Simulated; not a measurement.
# SrVO2, a composed functional: a self-consistent calculation at fixed positions

Program: an electronic-structure code (development build), plane waves with its own PAW datasets. The cell is a known structure type with other elements put in, at an estimated volume. It was generated, and needn't be a real material.

## Input

Lengths are in Å, energies in eV and positions fractional. Keys for the starting density, mixing and convergence are left out.

```yaml
crystal:
  lattice:
    - [4.06875, 0.0, 0.0]
    - [0.0, 4.06875, 0.0]
    - [0.0, 0.0, 3.542442]
  atoms:
    - { symbol: Sr, position: [0.5, 0.5, 0.5] }
    - { symbol: V, position: [0.0, 0.0, 0.0], spin: 2.0 }
    - { symbol: O, position: [0.5, 0.0, 0.0] }
    - { symbol: O, position: [0.0, 0.5, 0.0] }
kpoints:
  mp_grid: { grid: [5, 5, 5], shift: [0, 0, 0] }
magnetization:
  spin_polarized: true
scf:
  occupations: { method: fermi_dirac, width: 0.0138 }
hamiltonian:
  pseudopotentials: { kind: paw }
  xc: { preset: r2scan0, exx: 0.38 }
basis:
  ecutwfc: 500
```

## Result

- Free energy: -7610.8000 eV per cell, -1902.7000 eV per atom (its zero depends on the PAW datasets)
- Energy extrapolated to zero smearing: -7610.8000 eV per cell
- Valence electrons: 35
- k-points at the start of the run: 18
- Spin: collinear
- Total spin moment of the cell: about 3.0 μB

Electrons near each atom are the smooth valence density's integral over a sphere (radii in Å: Sr 1.40, V 1.40, O 0.95). The spheres may overlap, only waves up to 11 Å⁻¹ are summed, and the values aren't ionic charges. The spin moments are the program's own, from other spheres that don't overlap.

| Atom | Electrons | Spin moment, μB |
|---|---|---|
| Sr 1 | 8.04 | 0.02 |
| V 2 | 12.35 | 1.97 |
| O 3 | 5.77 | 0.02 |
| O 4 | 5.77 | 0.02 |

Long-wave Fourier components of the smooth valence density, as its integral over the cell times exp(-iG·r), in electrons:

| h k l | d, Å | Re | Im |
|---|---|---|---|
| 0 1 0 | 4.069 | 3.63 | 0.00 |
| 1 0 0 | 4.069 | 3.62 | 0.00 |
| 0 0 1 | 3.542 | 13.7 | 0.00 |
| 1 1 0 | 2.877 | 3.55 | 0.00 |
| 1 -1 0 | 2.877 | 3.55 | 0.00 |
| 0 1 1 | 2.672 | 11.6 | 0.00 |
| 0 1 -1 | 2.672 | 11.6 | 0.00 |
| 1 0 1 | 2.672 | 11.6 | 0.00 |
| 1 0 -1 | 2.672 | 11.5 | 0.00 |
| 1 1 1 | 2.233 | -3.49 | 0.00 |
| 1 1 -1 | 2.233 | -3.53 | 0.00 |
| 1 -1 1 | 2.233 | -3.49 | 0.00 |
| 1 -1 -1 | 2.233 | -3.53 | 0.00 |
| 0 2 0 | 2.034 | 14.7 | 0.00 |

This state isn't known to be the ground state. A hybrid can settle in a wrong state on a partly filled d or f shell, so these values are doubtful.
